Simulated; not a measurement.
# Se4Cu2Al2, PBE: a self-consistent calculation at fixed positions

Program: an electronic-structure code (development build), plane waves with its own PAW datasets. The cell matches entry 1542202 of the Crystallography Open Database, at 0.971 times its volume per atom.

## Input

Lengths are in Å, energies in eV and positions fractional. Keys for the starting density, mixing and convergence are left out.

```yaml
crystal:
  lattice:
    - [0.0, 5.561821, 0.0]
    - [5.561821, 0.0, 0.0]
    - [2.78091, 2.78091, -5.407353]
  atoms:
    - { symbol: Se, position: [0.375, 0.385, 0.75] }
    - { symbol: Se, position: [0.615, 0.125, 0.25] }
    - { symbol: Se, position: [0.875, 0.865, 0.75] }
    - { symbol: Se, position: [0.135, 0.625, 0.25] }
    - { symbol: Cu, position: [0.0, 0.0, 0.0] }
    - { symbol: Cu, position: [0.75, 0.25, 0.5] }
    - { symbol: Al, position: [0.5, 0.5, 0.0] }
    - { symbol: Al, position: [0.25, 0.75, 0.5] }
kpoints:
  mp_grid: { grid: [4, 4, 4], shift: [0.0, 0.0, 0.5] }
magnetization:
  spin_polarized: false
scf:
  occupations: { method: gaussian, width: 0.1182 }
  lower_state_search: "off"
hamiltonian:
  pseudopotentials: { kind: paw }
  xc: pbe
basis:
  ecutwfc: 420
```

## Result

- Free energy: -36206.4624 eV per cell, -4525.8078 eV per atom (its zero depends on the PAW datasets)
- Energy extrapolated to zero smearing: -36206.4624 eV per cell
- Valence electrons: 108
- k-points at the start of the run: 11
- Spin: not polarised

Electrons near each atom are the smooth valence density's integral over a sphere (radii in Å: Se 1.40, Cu 1.40, Al 1.40). The spheres may overlap, only waves up to 11 Å⁻¹ are summed, and the values aren't ionic charges.

| Atom | Electrons |
|---|---|
| Se 1 | 15.27 |
| Se 2 | 15.27 |
| Se 3 | 15.27 |
| Se 4 | 15.27 |
| Cu 5 | 18.61 |
| Cu 6 | 18.61 |
| Al 7 | 2.39 |
| Al 8 | 2.39 |

Long-wave Fourier components of the smooth valence density, as its integral over the cell times exp(-iG·r), in electrons:

| h k l | d, Å | Re | Im |
|---|---|---|---|
| 0 1 1 | 4.946 | 14.3 | 14.3 |
| 1 0 1 | 4.946 | 14.3 | -14.3 |
| 0 1 0 | 4.946 | 14.3 | -14.3 |
| 1 0 0 | 4.946 | 14.3 | 14.3 |
| 1 1 2 | 3.180 | 31.1 | -45.2 |
| 1 -1 1 | 3.180 | 31.1 | 45.2 |
| 1 -1 -1 | 3.180 | 31.1 | -45.2 |
| 1 1 0 | 3.180 | 31.1 | 45.2 |
| 0 1 2 | 3.025 | 15.2 | -15.2 |
| 0 1 -1 | 3.025 | 15.2 | 15.2 |
| 1 0 2 | 3.025 | 15.2 | 15.2 |
| 1 0 -1 | 3.025 | 15.2 | -15.2 |
| 0 2 1 | 2.781 | -12.5 | 0.00 |
| 2 0 1 | 2.781 | -12.5 | 0.00 |

This state isn't known to be the ground state.
